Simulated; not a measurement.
# Ru3NPr, a composed functional: a self-consistent calculation at fixed positions

Program: an electronic-structure code (development build), plane waves with its own PAW datasets. The cell is a known structure type with other elements put in, at an estimated volume. It was generated, and needn't be a real material.

## Input

Lengths are in Å, energies in eV and positions fractional. Keys for the starting density, mixing and convergence are left out.

```yaml
crystal:
  lattice:
    - [3.928437, 0.0, 0.0]
    - [0.0, 3.928437, 0.0]
    - [0.0, 0.0, 4.976676]
  atoms:
    - { symbol: Ru, position: [0.0, 0.5, 0.5] }
    - { symbol: Ru, position: [0.5, 0.0, 0.5] }
    - { symbol: "N", position: [0.5, 0.5, 0.665] }
    - { symbol: Pr, position: [0.0, 0.0, 0.0] }
    - { symbol: Ru, position: [0.5, 0.5, 0.1076] }
kpoints:
  mp_grid: { grid: [3, 3, 2], shift: [0, 0, 0] }
magnetization:
  spin_polarized: false
scf:
  occupations: { method: gaussian, width: 0.1604 }
hamiltonian:
  pseudopotentials: { kind: paw }
  xc: { exchange: pbesol, correlation: pbesol, exx: { coeff: 0.155 } }
basis:
  ecutwfc: 420
```

## Result

The hybrid ran on the mesh above. Its free energy and density were then corrected to a 5×5×4 mesh, by adding the change that a PBEsol run showed between the two meshes.

- Free energy: -24720.7344 eV per cell, -4944.1469 eV per atom (its zero depends on the PAW datasets)
- Valence electrons: 66
- Spin: not polarised

Electrons near each atom are the smooth valence density's integral over a sphere (radii in Å: Ru 1.40, N 1.02, Pr 1.40). The spheres may overlap, only waves up to 11 Å⁻¹ are summed, and the values aren't ionic charges.

| Atom | Electrons |
|---|---|
| Ru 1 | 15.27 |
| Ru 2 | 15.27 |
| N 3 | 4.82 |
| Pr 4 | 10.56 |
| Ru 5 | 15.30 |

Long-wave Fourier components of the smooth valence density, as its integral over the cell times exp(-iG·r), in electrons:

| h k l | d, Å | Re | Im |
|---|---|---|---|
| 0 0 1 | 4.977 | -8.96 | -4.66 |
| 0 1 0 | 3.928 | -7.90 | 0.00 |
| 1 0 0 | 3.928 | -7.90 | 0.00 |
| 0 1 1 | 3.083 | -0.38 | 3.31 |
| 0 1 -1 | 3.083 | -0.38 | -3.31 |
| 1 0 1 | 3.083 | -0.38 | 3.32 |
| 1 0 -1 | 3.083 | -0.38 | -3.32 |
| 1 1 0 | 2.778 | -0.98 | 0.00 |
| 1 -1 0 | 2.778 | -0.98 | 0.00 |
| 0 0 2 | 2.488 | 20.0 | -10.2 |
| 1 1 1 | 2.426 | 23.7 | -2.47 |
| 1 1 -1 | 2.426 | 23.7 | 2.47 |
| 1 -1 1 | 2.426 | 23.7 | -2.47 |
| 1 -1 -1 | 2.426 | 23.7 | 2.47 |

A later search on this cell and these settings reached a lower state, so the state above isn't the ground state.
